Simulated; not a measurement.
# O8Li2Fe2P2, PBE: a self-consistent calculation at fixed positions

Program: an electronic-structure code (development build), plane waves with its own PAW datasets. The cell is a slab in vacuum. It was generated, and needn't be a real material.

## Input

Lengths are in Å, energies in eV and positions fractional. Keys for the starting density, mixing and convergence are left out.

```yaml
crystal:
  lattice:
    - [4.895329, 0.0, 0.0]
    - [0.006699, -6.112664, 0.0]
    - [0.0, 0.0, 13.61575]
  atoms:
    - { symbol: O, position: [0.610858, 0.750546, 0.083975] }
    - { symbol: O, position: [0.018276, 0.241894, 0.24209] }
    - { symbol: O, position: [0.688016, 0.256521, 0.067698] }
    - { symbol: O, position: [0.940306, 0.747385, 0.267953] }
    - { symbol: Li, position: [0.355051, 0.751248, 0.274843] }
    - { symbol: Li, position: [0.25642, 0.24273, 0.058123] }
    - { symbol: Fe, position: [0.829205, 0.002539, 0.168575] }
    - { symbol: Fe, position: [0.805841, 0.498089, 0.16712] }
    - { symbol: P, position: [0.289412, 0.752462, 0.054123] }
    - { symbol: P, position: [0.319767, 0.254064, 0.279186] }
    - { symbol: O, position: [0.147633, 0.957848, 0.078052] }
    - { symbol: O, position: [0.462458, 0.44455, 0.252664] }
    - { symbol: O, position: [0.472514, 0.033269, 0.248639] }
    - { symbol: O, position: [0.148727, 0.545538, 0.082636] }
kpoints:
  mp_grid: { grid: [4, 3, 1], shift: [0.5, 0.0, 0.0] }
magnetization:
  spin_polarized: false
scf:
  occupations: { method: fermi_dirac }
  lower_state_search: "off"
hamiltonian:
  pseudopotentials: { kind: paw }
  xc: pbe
basis:
  ecutwfc: 420
```

## Result

- Free energy: -15418.5353 eV per cell, -1101.3240 eV per atom (its zero depends on the PAW datasets)
- Energy extrapolated to zero smearing: -15418.2912 eV per cell
- Valence electrons: 96
- k-points at the start of the run: 6
- Spin: not polarised

Electrons near each atom are the smooth valence density's integral over a sphere (radii in Å: O 0.95, Li 1.40, Fe 1.40, P 1.39). The spheres may overlap, only waves up to 11 Å⁻¹ are summed, and the values aren't ionic charges.

| Atom | Electrons |
|---|---|
| O 1 | 5.73 |
| O 2 | 5.83 |
| O 3 | 5.45 |
| O 4 | 5.46 |
| Li 5 | 3.34 |
| Li 6 | 3.30 |
| Fe 7 | 15.65 |
| Fe 8 | 15.57 |
| P 9 | 8.46 |
| P 10 | 8.63 |
| O 11 | 5.96 |
| O 12 | 6.02 |
| O 13 | 5.81 |
| O 14 | 5.91 |

Long-wave Fourier components of the smooth valence density, as its integral over the cell times exp(-iG·r), in electrons:

| h k l | d, Å | Re | Im |
|---|---|---|---|
| 0 0 1 | 13.616 | 41.7 | -72.1 |
| 0 0 2 | 6.808 | -26.2 | -45.3 |
| 0 1 0 | 6.113 | 0.35 | -0.40 |
| 0 1 1 | 5.577 | -2.06 | 2.26 |
| 0 1 -1 | 5.577 | 2.24 | 2.85 |
| 1 0 0 | 4.895 | 7.79 | 14.2 |
| 1 0 1 | 4.607 | 19.0 | 1.12 |
| 1 0 -1 | 4.607 | -9.02 | 14.7 |
| 0 1 2 | 4.548 | 1.36 | 4.93 |
| 0 1 -2 | 4.548 | -2.05 | 4.92 |
| 0 0 3 | 4.539 | -18.3 | 0.50 |
| 1 0 2 | 3.974 | 14.0 | -19.5 |
| 1 0 -2 | 3.974 | -20.8 | -1.29 |
| 1 1 0 | 3.823 | 2.42 | 0.50 |

This state isn't known to be the ground state.
